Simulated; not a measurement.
# PrAg2Si2, a composed functional: a self-consistent calculation at fixed positions

Program: an electronic-structure code (development build), plane waves with its own PAW datasets. The cell is a slab in vacuum. It was generated, and needn't be a real material.

## Input

Lengths are in Å, energies in eV and positions fractional. Keys for the starting density, mixing and convergence are left out.

```yaml
crystal:
  lattice:
    - [4.201948, 0.0, 0.0]
    - [0.00378, -4.198474, 0.0]
    - [0.0, 0.0, 17.116255]
  atoms:
    - { symbol: Pr, position: [0.08688, 0.054234, 0.037219] }
    - { symbol: Ag, position: [0.550645, 0.064115, 0.192551] }
    - { symbol: Ag, position: [0.035154, 0.546689, 0.19457] }
    - { symbol: Si, position: [0.596216, 0.547325, 0.113241] }
    - { symbol: Si, position: [0.075709, 0.054665, 0.274602] }
kpoints:
  mp_grid: { grid: [4, 4, 1], shift: [0.5, 0.0, 0.0] }
magnetization:
  spin_polarized: true
scf:
  occupations: { method: fermi_dirac }
hamiltonian:
  pseudopotentials: { kind: paw }
  xc:
    exchange: { pbe: { weight: 1.0, kappa: 0.706, mu: 0.2081 } }
    correlation: lda
basis:
  ecutwfc: 420
```

## Result

- Free energy: -23546.5746 eV per cell, -4709.3149 eV per atom (its zero depends on the PAW datasets)
- Energy extrapolated to zero smearing: -23546.4430 eV per cell
- Valence electrons: 59
- k-points at the start of the run: 8
- Spin: collinear
- Total spin moment of the cell: about 2.9 μB

Electrons near each atom are the smooth valence density's integral over a sphere (radii in Å: Pr 1.40, Ag 1.40, Si 1.40). The spheres may overlap, only waves up to 11 Å⁻¹ are summed, and the values aren't ionic charges. The spin moments are the program's own, from other spheres that don't overlap.

| Atom | Electrons | Spin moment, μB |
|---|---|---|
| Pr 1 | 10.45 | 2.47 |
| Ag 2 | 18.35 | 0.01 |
| Ag 3 | 18.37 | 0.01 |
| Si 4 | 3.51 | 0.00 |
| Si 5 | 3.17 | 0.04 |

Long-wave Fourier components of the smooth valence density, as its integral over the cell times exp(-iG·r), in electrons:

| h k l | d, Å | Re | Im |
|---|---|---|---|
| 0 0 1 | 17.116 | 27.5 | -44.4 |
| 0 0 2 | 8.558 | -19.8 | -31.0 |
| 0 0 3 | 5.705 | -22.0 | 9.71 |
| 0 0 4 | 4.279 | 9.16 | 21.5 |
| 1 0 0 | 4.202 | 7.28 | -2.43 |
| 0 1 0 | 4.199 | 6.87 | -4.32 |
| 1 0 1 | 4.081 | 5.12 | -5.04 |
| 1 0 -1 | 4.081 | 4.70 | 0.27 |
| 0 1 1 | 4.078 | 3.07 | -4.32 |
| 0 1 -1 | 4.078 | 7.71 | -0.88 |
| 1 0 2 | 3.772 | 3.77 | -4.38 |
| 1 0 -2 | 3.772 | 2.90 | -2.47 |
| 0 1 2 | 3.769 | 3.44 | -1.41 |
| 0 1 -2 | 3.769 | 6.46 | 0.42 |

This state isn't known to be the ground state. An open f shell has many self-consistent states, and a run often ends in a higher one.
